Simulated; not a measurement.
# Li2CuSn, r2SCAN: a self-consistent calculation at fixed positions

Program: an electronic-structure code (development build), plane waves with its own PAW datasets. The cell is a crystal's, with a point defect. It was generated, and needn't be a real material.

## Input

Lengths are in Å, energies in eV and positions fractional. Keys for the starting density, mixing and convergence are left out.

```yaml
crystal:
  lattice:
    - [0.047515, 3.176841, 3.14808]
    - [3.286332, -0.01875, 3.214345]
    - [3.260476, 3.21725, 0.007106]
  atoms:
    - { symbol: Li, position: [0.499532, 0.511641, 0.492407] }
    - { symbol: Cu, position: [0.005184, 0.002475, 0.998961] }
    - { symbol: Sn, position: [0.74276, 0.753825, 0.739927] }
    - { symbol: Li, position: [0.261829, 0.224985, 0.238025] }
kpoints:
  mp_grid: { grid: [5, 5, 5], shift: [0.5, 0.0, 0.0] }
magnetization:
  spin_polarized: false
scf:
  occupations: { method: fermi_dirac }
  lower_state_search: "off"
hamiltonian:
  pseudopotentials: { kind: paw }
  xc: r2scan
basis:
  ecutwfc: 500
```

## Result

- Free energy: -13081.3937 eV per cell, -3270.3484 eV per atom (its zero depends on the PAW datasets)
- Energy extrapolated to zero smearing: -13081.3766 eV per cell
- Valence electrons: 39
- k-points at the start of the run: 63
- Spin: not polarised

Electrons near each atom are the smooth valence density's integral over a sphere (radii in Å: Li 1.40, Cu 1.40, Sn 1.40). The spheres may overlap, only waves up to 11 Å⁻¹ are summed, and the values aren't ionic charges.

| Atom | Electrons |
|---|---|
| Li 1 | 2.80 |
| Cu 2 | 18.39 |
| Sn 3 | 12.33 |
| Li 4 | 2.66 |

Long-wave Fourier components of the smooth valence density, as the integral over the cell of the density times exp(-iG·r), in electrons:

| h k l | d, Å | Re | Im |
|---|---|---|---|
| 0 1 0 | 3.751 | 14.4 | 7.53 |
| 1 1 1 | 3.720 | 14.3 | -8.17 |
| 0 0 1 | 3.710 | 13.3 | 7.53 |
| 1 0 0 | 3.648 | 13.1 | 6.93 |
| 0 1 1 | 3.249 | 6.44 | -0.99 |
| 1 0 1 | 3.206 | 6.43 | -1.23 |
| 1 1 0 | 3.177 | 6.38 | -1.20 |
| 1 2 1 | 2.298 | 21.8 | 0.00 |
| 1 1 2 | 2.290 | 21.7 | 0.87 |
| 0 1 -1 | 2.278 | 21.7 | -0.87 |
| 1 -1 0 | 2.274 | 21.6 | -0.04 |
| 1 0 -1 | 2.246 | 21.5 | -0.90 |
| 2 1 1 | 2.236 | 21.3 | -0.05 |
| 1 2 2 | 1.966 | 9.65 | 3.16 |

This state isn't known to be the ground state.
